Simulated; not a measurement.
# Ti2Ge2Dy2, LDA: a self-consistent calculation at fixed positions

Program: an electronic-structure code (development build), plane waves with its own PAW datasets. The cell is disordered. It was generated, and needn't be a real material.

## Input

Lengths are in Å, energies in eV and positions fractional. Keys for the starting density, mixing and convergence are left out.

```yaml
crystal:
  lattice:
    - [5.029832, -0.806834, -0.171358]
    - [-0.114588, 4.628673, -1.736723]
    - [0.662041, 0.138554, 5.339175]
  atoms:
    - { symbol: Ti, position: [0.360364, 0.103787, 0.238773] }
    - { symbol: Ti, position: [0.763375, 0.76249, 0.180965] }
    - { symbol: Ge, position: [0.627129, 0.034916, 0.792178] }
    - { symbol: Ge, position: [0.202506, 0.91128, 0.621516] }
    - { symbol: Dy, position: [0.773991, 0.490603, 0.598056] }
    - { symbol: Dy, position: [0.24065, 0.47795, 0.941789] }
kpoints:
  mp_grid: { grid: [4, 4, 4], shift: [0.5, 0.0, 0.0] }
magnetization:
  spin_polarized: false
scf:
  occupations: { method: fermi_dirac }
  lower_state_search: "off"
hamiltonian:
  pseudopotentials: { kind: paw }
  xc: lda
basis:
  ecutwfc: 420
```

## Result

- Free energy: -34106.1203 eV per cell, -5684.3534 eV per atom (its zero depends on the PAW datasets)
- Energy extrapolated to zero smearing: -34105.4312 eV per cell
- Valence electrons: 92
- k-points at the start of the run: 32
- Spin: not polarised

Electrons near each atom are the smooth valence density's integral over a sphere (radii in Å: Ti 1.40, Ge 1.40, Dy 1.40). The spheres may overlap, only waves up to 11 Å⁻¹ are summed, and the values aren't ionic charges.

| Atom | Electrons |
|---|---|
| Ti 1 | 10.90 |
| Ti 2 | 10.78 |
| Ge 3 | 13.20 |
| Ge 4 | 13.15 |
| Dy 5 | 18.20 |
| Dy 6 | 18.15 |

Long-wave Fourier components of the smooth valence density, as its integral over the cell times exp(-iG·r), in electrons:

| h k l | d, Å | Re | Im |
|---|---|---|---|
| 0 0 1 | 5.083 | 1.26 | 16.8 |
| 1 0 0 | 5.029 | -6.91 | -0.79 |
| 0 1 0 | 4.627 | -2.20 | 4.24 |
| 0 1 -1 | 4.142 | -7.15 | 1.97 |
| 1 -1 0 | 3.671 | -5.60 | -12.7 |
| 1 0 1 | 3.638 | -7.62 | -11.1 |
| 1 0 -1 | 3.515 | -2.99 | -13.4 |
| 1 -1 1 | 3.468 | 2.74 | 13.8 |
| 1 1 0 | 3.190 | -16.4 | 1.33 |
| 1 1 -1 | 2.981 | -10.1 | 16.9 |
| 0 1 1 | 2.981 | -2.45 | -5.84 |
| 1 -1 -1 | 2.647 | 8.03 | 42.4 |
| 0 1 -2 | 2.606 | -35.2 | 1.33 |
| 0 0 2 | 2.541 | -5.48 | -13.1 |

This state isn't known to be the ground state.
